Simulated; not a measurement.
# CdCN2, PBE: a self-consistent calculation at fixed positions

Program: an electronic-structure code (development build), plane waves with its own PAW datasets. The cell is strained, with displaced atoms. It was generated, and needn't be a real material.

## Input

Lengths are in Å, energies in eV and positions fractional. Keys for the starting density, mixing and convergence are left out.

```yaml
crystal:
  lattice:
    - [3.577642, -0.157906, -0.04821]
    - [-1.925572, 3.06799, 0.049365]
    - [0.024937, -1.952618, 4.81373]
  atoms:
    - { symbol: Cd, position: [0.983392, 0.971482, 0.986869] }
    - { symbol: C, position: [0.481704, 0.99508, 0.503451] }
    - { symbol: "N", position: [0.426002, 0.832709, 0.249579] }
    - { symbol: "N", position: [0.585276, 0.173252, 0.756237] }
kpoints:
  mp_grid: { grid: [6, 6, 4], shift: [0.0, 0.0, 0.0] }
magnetization:
  spin_polarized: false
scf:
  occupations: { method: fermi_dirac, width: 0.0901 }
  lower_state_search: "off"
hamiltonian:
  pseudopotentials: { kind: paw }
  xc: pbe
basis:
  ecutwfc: 420
```

## Result

- Free energy: -9272.7999 eV per cell, -2318.2000 eV per atom (its zero depends on the PAW datasets)
- Energy extrapolated to zero smearing: -9272.7999 eV per cell
- Valence electrons: 34
- k-points at the start of the run: 76
- Spin: not polarised

Electrons near each atom are the smooth valence density's integral over a sphere (radii in Å: Cd 1.40, C 1.06, N 1.02). The spheres may overlap, only waves up to 11 Å⁻¹ are summed, and the values aren't ionic charges.

| Atom | Electrons |
|---|---|
| Cd 1 | 18.72 |
| C 2 | 5.25 |
| N 3 | 5.32 |
| N 4 | 5.38 |

Long-wave Fourier components of the smooth valence density, as the integral over the cell of the density times exp(-iG·r), in electrons:

| h k l | d, Å | Re | Im |
|---|---|---|---|
| 0 0 1 | 4.829 | 13.9 | 1.43 |
| 1 -1 0 | 3.134 | 5.50 | -1.12 |
| 0 1 -1 | 2.910 | 5.21 | 1.16 |
| 1 -1 1 | 2.885 | 18.6 | 0.10 |
| 1 0 0 | 2.879 | 5.13 | 1.35 |
| 0 1 0 | 2.770 | 17.6 | 2.26 |
| 1 0 -1 | 2.743 | 17.5 | 0.48 |
| 1 -1 -1 | 2.431 | 9.81 | -1.64 |
| 0 0 2 | 2.414 | 7.22 | 2.03 |
| 0 1 -2 | 2.284 | 9.62 | 0.22 |
| 1 0 1 | 2.270 | 9.47 | 2.24 |
| 1 -1 2 | 2.111 | 12.6 | 0.66 |
| 0 1 1 | 2.093 | 12.3 | 2.41 |
| 1 0 -2 | 2.080 | 12.5 | -0.79 |

This state isn't known to be the ground state.
